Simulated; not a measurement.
# Zr2VAlO2C2, PBE with spin-orbit coupling: a self-consistent calculation at fixed positions

Program: an electronic-structure code (development build), plane waves with its own PAW datasets. The cell is a crystal's, with a point defect. It was generated, and needn't be a real material.

## Input

Lengths are in Å, energies in eV and positions fractional. Keys for the starting density, mixing and convergence are left out.

```yaml
crystal:
  lattice:
    - [1.616542, 2.748144, -0.019764]
    - [-1.700165, 2.796424, -0.017297]
    - [0.020275, -1.914081, 9.872593]
  atoms:
    - { symbol: Zr, position: [0.069626, 0.9723, 0.996335] }
    - { symbol: Zr, position: [0.574086, 0.440818, 0.539451] }
    - { symbol: V, position: [0.736584, 0.754591, 0.207348], spin: 2, spin_axis: [0.50701, 0.86192, -0.0062] }
    - { symbol: Al, position: [0.239765, 0.307491, 0.768759] }
    - { symbol: O, position: [0.222009, 0.172339, 0.60097] }
    - { symbol: O, position: [0.7376, 0.826525, 0.413323] }
    - { symbol: C, position: [0.594187, 0.673548, 0.849539] }
    - { symbol: C, position: [0.335434, 0.373829, 0.123623] }
kpoints:
  mp_grid: { grid: [6, 6, 2], shift: [0.5, 0.5, 0.5] }
magnetization:
  noncollinear: true
  spin_orbit: true
scf:
  occupations: { method: fermi_dirac, width: 0.0505 }
hamiltonian:
  pseudopotentials: { kind: paw_fr }
  xc: pbe
basis:
  ecutwfc: 420
```

## Result

- Free energy: -13459.0729 eV per cell, -1682.3841 eV per atom (its zero depends on the PAW datasets)
- Energy extrapolated to zero smearing: -13459.0582 eV per cell
- Valence electrons: 60
- k-points at the start of the run: 72
- Spin: spinor wavefunctions
- Total spin moment of the cell: about (0.7, 1.2, 0.1) μB

Electrons near each atom are the smooth valence density's integral over a sphere (radii in Å: Zr 1.40, V 1.40, Al 1.40, O 0.95, C 1.06). The spheres may overlap, only waves up to 11 Å⁻¹ are summed, and the values aren't ionic charges. The spin moments are the program's own, under a smooth weight round each atom that overlaps its neighbours', so an atom can show some of a neighbour's spin and they needn't add up to the total.

| Atom | Electrons | Spin moment (x, y, z), μB |
|---|---|---|
| Zr 1 | 10.67 | 0.02, 0.04, 0.00 |
| Zr 2 | 10.98 | 0.06, 0.11, 0.02 |
| V 3 | 12.72 | 0.41, 0.69, 0.00 |
| Al 4 | 3.76 | 0.01, 0.02, 0.00 |
| O 5 | 6.13 | 0.04, 0.07, 0.02 |
| O 6 | 5.74 | 0.04, 0.07, 0.00 |
| C 7 | 3.99 | 0.01, 0.02, 0.00 |
| C 8 | 4.09 | 0.03, 0.05, 0.00 |

Long-wave Fourier components of the smooth valence density, as its integral over the cell times exp(-iG·r), in electrons:

| h k l | d, Å | Re | Im |
|---|---|---|---|
| 0 0 1 | 9.860 | -0.68 | -5.56 |
| 0 0 2 | 4.930 | 9.04 | -9.45 |
| 0 0 3 | 3.287 | -7.61 | 8.89 |
| 0 1 0 | 2.868 | 1.73 | 7.08 |
| 0 1 -1 | 2.833 | -4.54 | 5.98 |
| 1 0 0 | 2.794 | -3.22 | 6.99 |
| 1 0 -1 | 2.764 | -2.46 | -3.00 |
| 1 1 -1 | 2.763 | -1.95 | -8.99 |
| 1 1 0 | 2.717 | -5.65 | -3.28 |
| 0 1 1 | 2.681 | 14.5 | 3.57 |
| 1 0 1 | 2.619 | 15.9 | -3.68 |
| 1 1 -2 | 2.607 | 13.4 | -2.43 |
| 0 1 -2 | 2.597 | 9.30 | -9.59 |
| 1 0 -2 | 2.546 | 6.79 | -6.96 |

This state isn't known to be the ground state.
